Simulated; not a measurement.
# InSbO4, PBE: a self-consistent calculation at fixed positions

Program: an electronic-structure code (development build), plane waves with its own PAW datasets. The cell is a known structure type with other elements put in, then strained and with its atoms displaced. It was generated, and needn't be a real material.

## Input

Lengths are in Å, energies in eV and positions fractional. Keys for the starting density, mixing and convergence are left out.

```yaml
crystal:
  lattice:
    - [-2.683428, 2.660863, 3.645849]
    - [2.678431, -2.693904, 3.666544]
    - [2.655653, 2.666129, -3.670231]
  atoms:
    - { symbol: In, position: [0.021656, 0.041626, 0.059582] }
    - { symbol: Sb, position: [0.306309, 0.782516, 0.551793] }
    - { symbol: O, position: [0.339658, 0.341144, 0.478946] }
    - { symbol: O, position: [0.656675, 0.15005, 0.981519] }
    - { symbol: O, position: [0.907411, 0.943515, 0.569354] }
    - { symbol: O, position: [0.196566, 0.653102, 0.976831] }
kpoints:
  mp_grid: { grid: [4, 4, 5], shift: [0.5, 0.5, 0.0] }
magnetization:
  spin_polarized: false
scf:
  occupations: { method: fermi_dirac }
  lower_state_search: "off"
hamiltonian:
  pseudopotentials: { kind: paw }
  xc: pbe
basis:
  ecutwfc: 420
```

## Result

- Free energy: -14343.5990 eV per cell, -2390.5998 eV per atom (its zero depends on the PAW datasets)
- Energy extrapolated to zero smearing: -14343.5690 eV per cell
- Valence electrons: 52
- k-points at the start of the run: 40
- Spin: not polarised

Electrons near each atom are the smooth valence density's integral over a sphere (radii in Å: In 1.40, Sb 1.40, O 0.95). The spheres may overlap, only waves up to 11 Å⁻¹ are summed, and the values aren't ionic charges.

| Atom | Electrons |
|---|---|
| In 1 | 12.48 |
| Sb 2 | 12.99 |
| O 3 | 5.72 |
| O 4 | 5.69 |
| O 5 | 5.44 |
| O 6 | 5.36 |

Long-wave Fourier components of the smooth valence density, as its integral over the cell times exp(-iG·r), in electrons:

| h k l | d, Å | Re | Im |
|---|---|---|---|
| 0 1 -1 | 4.324 | 10.6 | -9.33 |
| 1 0 -1 | 4.312 | 8.71 | 12.1 |
| 0 1 0 | 4.306 | 13.5 | 5.60 |
| 1 0 0 | 4.287 | 5.96 | -13.6 |
| 1 -1 0 | 3.789 | -1.17 | 5.32 |
| 0 0 1 | 3.749 | -0.99 | 2.77 |
| 1 1 -1 | 3.656 | 5.14 | 0.45 |
| 1 -1 -1 | 2.667 | -1.34 | 4.91 |
| 1 -1 1 | 2.663 | -2.47 | -4.79 |
| 0 2 -1 | 2.638 | 10.5 | -16.5 |
| 1 1 -2 | 2.627 | 18.0 | 16.7 |
| 2 0 -1 | 2.624 | 9.92 | -15.7 |
| 1 1 0 | 2.608 | 17.1 | 7.22 |
| 1 -2 1 | 2.279 | 3.78 | -7.71 |

This state isn't known to be the ground state.
